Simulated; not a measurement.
# O6CoReSr2, PBE: a self-consistent calculation at fixed positions

Program: an electronic-structure code (development build), plane waves with its own PAW datasets. The cell is strained, with displaced atoms. It was generated, and needn't be a real material.

## Input

Lengths are in Å, energies in eV and positions fractional. Keys for the starting density, mixing and convergence are left out.

```yaml
crystal:
  lattice:
    - [0.092464, 5.505244, 0.0809]
    - [5.513906, 0.092464, -0.009931]
    - [2.810282, 2.741037, -3.926595]
  atoms:
    - { symbol: O, position: [0.223347, 0.282182, 0.003745] }
    - { symbol: O, position: [0.285626, 0.773635, 0.99655] }
    - { symbol: O, position: [0.765494, 0.706097, 0.000927] }
    - { symbol: O, position: [0.706348, 0.223821, 0.00485] }
    - { symbol: Co, position: [0.999031, 0.998391, 0.993393] }
    - { symbol: Re, position: [0.503143, 0.500738, 0.991716] }
    - { symbol: Sr, position: [0.745964, 0.24953, 0.501307] }
    - { symbol: Sr, position: [0.251144, 0.7492, 0.499069] }
    - { symbol: O, position: [0.262629, 0.264628, 0.479039] }
    - { symbol: O, position: [0.744659, 0.743401, 0.512198] }
kpoints:
  mp_grid: { grid: [4, 4, 5], shift: [0.5, 0.0, 0.5] }
magnetization:
  spin_polarized: false
scf:
  occupations: { method: fermi_dirac }
  lower_state_search: "off"
hamiltonian:
  pseudopotentials: { kind: paw }
  xc: pbe
basis:
  ecutwfc: 420
```

## Result

- Free energy: -26492.3044 eV per cell, -2649.2304 eV per atom (its zero depends on the PAW datasets)
- Energy extrapolated to zero smearing: -26492.1874 eV per cell
- Valence electrons: 88
- k-points at the start of the run: 40
- Spin: not polarised

Electrons near each atom are the smooth valence density's integral over a sphere (radii in Å: O 0.95, Co 1.39, Re 1.40, Sr 1.40). The spheres may overlap, only waves up to 11 Å⁻¹ are summed, and the values aren't ionic charges.

| Atom | Electrons |
|---|---|
| O 1 | 5.73 |
| O 2 | 5.76 |
| O 3 | 5.75 |
| O 4 | 5.78 |
| Co 5 | 16.97 |
| Re 6 | 14.92 |
| Sr 7 | 8.05 |
| Sr 8 | 8.05 |
| O 9 | 5.74 |
| O 10 | 5.75 |

Long-wave Fourier components of the smooth valence density, as its integral over the cell times exp(-iG·r), in electrons:

| h k l | d, Å | Re | Im |
|---|---|---|---|
| 1 0 0 | 4.582 | 1.54 | 0.27 |
| 0 1 1 | 4.533 | 2.06 | 0.20 |
| 0 1 0 | 4.515 | 2.02 | 0.12 |
| 1 0 1 | 4.457 | 2.22 | 0.31 |
| 0 0 1 | 3.961 | 22.2 | 0.65 |
| 1 1 1 | 3.961 | 21.5 | 0.42 |
| 1 -1 0 | 3.830 | 21.4 | -0.43 |
| 1 1 0 | 2.826 | 19.0 | 0.18 |
| 1 -1 -1 | 2.786 | 18.8 | -0.86 |
| 1 1 2 | 2.776 | 18.7 | 1.66 |
| 0 2 1 | 2.756 | 20.5 | 0.38 |
| 2 0 1 | 2.751 | 20.3 | -0.08 |
| 1 -1 1 | 2.721 | 18.4 | 0.26 |
| 1 0 -1 | 2.408 | 5.29 | 0.00 |

This state isn't known to be the ground state.
